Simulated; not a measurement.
# EuIr, a composed functional: a self-consistent calculation at fixed positions

Program: an electronic-structure code (development build), plane waves with its own PAW datasets. The cell is a known structure type with other elements put in, at an estimated volume. It was generated, and needn't be a real material.

## Input

Lengths are in Å, energies in eV and positions fractional. Keys for the starting density, mixing and convergence are left out.

```yaml
crystal:
  lattice:
    - [0.0, 2.74452093, 2.74452093]
    - [2.74452093, 0.0, 2.74452093]
    - [2.74452093, 2.74452093, 0.0]
  atoms:
    - { symbol: Eu, position: [0.0, 0.0, 0.0] }
    - { symbol: Ir, position: [0.5, 0.5, 0.5] }
kpoints:
  mp_grid: { grid: [6, 6, 6], shift: [0.0, 0.0, 0.0] }
magnetization:
  spin_polarized: false
scf:
  occupations: { method: fermi_dirac }
  lower_state_search: "off"
hamiltonian:
  pseudopotentials: { kind: paw }
  xc: { exchange: { pbe: 0.75, rpbe: 0.25 }, correlation: pbe }
basis:
  ecutwfc: 420
```

## Result

- Free energy: -20701.9235 eV per cell, -10350.9618 eV per atom (its zero depends on the PAW datasets)
- Energy extrapolated to zero smearing: -20701.5803 eV per cell
- Valence electrons: 34
- k-points at the start of the run: 16
- Spin: not polarised

Electrons near each atom are the smooth valence density's integral over a sphere (radii in Å: Eu 1.40, Ir 1.40). The spheres may overlap, only waves up to 11 Å⁻¹ are summed, and the values aren't ionic charges.

| Atom | Electrons |
|---|---|
| Eu 1 | 15.12 |
| Ir 2 | 16.13 |

Long-wave Fourier components of the smooth valence density, as its integral over the cell times exp(-iG·r), in electrons:

| h k l | d, Å | Re | Im |
|---|---|---|---|
| 0 0 1 | 3.169 | -0.45 | 0.00 |
| 0 1 0 | 3.169 | -0.45 | 0.00 |
| 1 0 0 | 3.169 | -0.45 | 0.00 |
| 1 1 1 | 3.169 | -0.45 | 0.00 |
| 0 1 1 | 2.744 | 17.9 | 0.00 |
| 1 0 1 | 2.744 | 17.9 | 0.00 |
| 1 1 0 | 2.744 | 17.9 | 0.00 |
| 0 1 -1 | 1.941 | 10.9 | 0.00 |
| 1 0 -1 | 1.941 | 10.9 | 0.00 |
| 1 1 2 | 1.941 | 10.9 | 0.00 |
| 1 2 1 | 1.941 | 10.9 | 0.00 |
| 1 -1 0 | 1.941 | 10.9 | 0.00 |
| 2 1 1 | 1.941 | 10.9 | 0.00 |
| 0 1 2 | 1.655 | 0.26 | 0.00 |

This state isn't known to be the ground state.
